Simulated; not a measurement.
# Ge2Ir2Nd, PBE: a self-consistent calculation at fixed positions

Program: an electronic-structure code (development build), plane waves with its own PAW datasets. The cell is a known structure type with other elements put in, then strained and with its atoms displaced. It was generated, and needn't be a real material.

## Input

Lengths are in Å, energies in eV and positions fractional. Keys for the starting density, mixing and convergence are left out.

```yaml
crystal:
  lattice:
    - [-0.010109, 4.215023, -0.018086]
    - [4.180051, -0.010109, -0.039172]
    - [2.133465, 2.124847, -5.308139]
  atoms:
    - { symbol: Ge, position: [0.378041, 0.363886, 0.252259] }
    - { symbol: Ge, position: [0.618014, 0.629374, 0.752882] }
    - { symbol: Ir, position: [0.752628, 0.253358, 0.494785] }
    - { symbol: Ir, position: [0.242521, 0.754019, 0.501393] }
    - { symbol: Nd, position: [0.018078, 0.003683, 0.996732] }
kpoints:
  mp_grid: { grid: [5, 5, 4], shift: [0.0, 0.0, 0.5] }
magnetization:
  spin_polarized: false
scf:
  occupations: { method: fermi_dirac }
  lower_state_search: "off"
hamiltonian:
  pseudopotentials: { kind: paw }
  xc: pbe
basis:
  ecutwfc: 420
```

## Result

- Free energy: -39793.6620 eV per cell, -7958.7324 eV per atom (its zero depends on the PAW datasets)
- Energy extrapolated to zero smearing: -39793.3492 eV per cell
- Valence electrons: 76
- k-points at the start of the run: 50
- Spin: not polarised

Electrons near each atom are the smooth valence density's integral over a sphere (radii in Å: Ge 1.40, Ir 1.40, Nd 1.40). The spheres may overlap, only waves up to 11 Å⁻¹ are summed, and the values aren't ionic charges.

| Atom | Electrons |
|---|---|
| Ge 1 | 13.47 |
| Ge 2 | 13.41 |
| Ir 3 | 16.12 |
| Ir 4 | 16.12 |
| Nd 5 | 11.50 |

Long-wave Fourier components of the smooth valence density, as its integral over the cell times exp(-iG·r), in electrons:

| h k l | d, Å | Re | Im |
|---|---|---|---|
| 0 0 1 | 5.279 | -17.7 | -0.12 |
| 1 0 1 | 3.926 | -6.76 | -0.77 |
| 0 1 1 | 3.911 | -8.26 | -0.10 |
| 1 0 0 | 3.903 | -6.68 | -1.18 |
| 0 1 0 | 3.862 | -6.11 | -0.51 |
| 1 -1 0 | 2.975 | 5.80 | -1.52 |
| 1 1 1 | 2.961 | 5.82 | -0.49 |
| 0 1 2 | 2.717 | 18.6 | -0.03 |
| 1 0 2 | 2.713 | 18.7 | -0.69 |
| 1 0 -1 | 2.690 | 17.0 | -0.41 |
| 0 1 -1 | 2.668 | 19.1 | 0.24 |
| 0 0 2 | 2.639 | 4.58 | 1.22 |
| 1 1 2 | 2.603 | 22.6 | -0.23 |
| 1 -1 -1 | 2.600 | 23.6 | -0.12 |

This state isn't known to be the ground state.
